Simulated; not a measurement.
# Na5SCoO2, PBE: a self-consistent calculation at fixed positions

Program: an electronic-structure code (development build), plane waves with its own PAW datasets. The cell is strained, with displaced atoms. It was generated, and needn't be a real material.

## Input

Lengths are in Å, energies in eV and positions fractional. Keys for the starting density, mixing and convergence are left out.

```yaml
crystal:
  lattice:
    - [4.653643, 0.048686, 0.117228]
    - [0.048686, 4.523338, -0.070108]
    - [0.205392, -0.122835, 8.312377]
  atoms:
    - { symbol: Na, position: [0.983177, 0.98632, 0.514087] }
    - { symbol: S, position: [0.465682, 0.500512, 0.51683] }
    - { symbol: Na, position: [0.024912, 0.546063, 0.258729] }
    - { symbol: Na, position: [0.486286, 0.992601, 0.263687] }
    - { symbol: Na, position: [0.027949, 0.461371, 0.763531] }
    - { symbol: Na, position: [0.48495, 0.022348, 0.7324] }
    - { symbol: Co, position: [0.013378, 0.979348, 0.997361] }
    - { symbol: O, position: [0.05419, 0.984932, 0.201369] }
    - { symbol: O, position: [0.019451, 0.020318, 0.789045] }
kpoints:
  mp_grid: { grid: [4, 4, 2], shift: [0.5, 0.0, 0.0] }
magnetization:
  spin_polarized: false
scf:
  occupations: { method: gaussian, width: 0.0389 }
  lower_state_search: "off"
hamiltonian:
  pseudopotentials: { kind: paw }
  xc: pbe
basis:
  ecutwfc: 420
```

## Result

- Free energy: -14597.9994 eV per cell, -1621.9999 eV per atom (its zero depends on the PAW datasets)
- Energy extrapolated to zero smearing: -14597.9858 eV per cell
- Valence electrons: 80
- k-points at the start of the run: 16
- Spin: not polarised

Electrons near each atom are the smooth valence density's integral over a sphere (radii in Å: Na 1.40, S 1.32, Co 1.39, O 0.95). The spheres may overlap, only waves up to 11 Å⁻¹ are summed, and the values aren't ionic charges.

| Atom | Electrons |
|---|---|
| Na 1 | 8.29 |
| S 2 | 5.25 |
| Na 3 | 8.45 |
| Na 4 | 8.40 |
| Na 5 | 8.53 |
| Na 6 | 8.39 |
| Co 7 | 17.53 |
| O 8 | 5.70 |
| O 9 | 5.70 |

Long-wave Fourier components of the smooth valence density, as its integral over the cell times exp(-iG·r), in electrons:

| h k l | d, Å | Re | Im |
|---|---|---|---|
| 0 0 1 | 8.302 | 4.17 | 1.69 |
| 1 0 0 | 4.649 | 28.5 | -7.85 |
| 0 1 0 | 4.521 | 29.0 | 2.04 |
| 0 0 2 | 4.151 | -12.6 | -0.54 |
| 1 0 1 | 4.146 | 14.6 | -0.86 |
| 0 1 -1 | 4.023 | 5.68 | 0.66 |
| 1 0 -1 | 3.971 | 15.9 | -2.47 |
| 0 1 1 | 3.920 | 17.9 | 1.39 |
| 1 1 0 | 3.278 | 5.26 | 2.12 |
| 1 -1 0 | 3.205 | 4.80 | -3.91 |
| 1 0 2 | 3.177 | 8.52 | 5.96 |
| 0 1 -2 | 3.106 | 7.89 | 5.51 |
| 1 1 1 | 3.062 | 8.82 | -1.55 |
| 1 -1 1 | 3.049 | 2.19 | -1.19 |

This state isn't known to be the ground state.
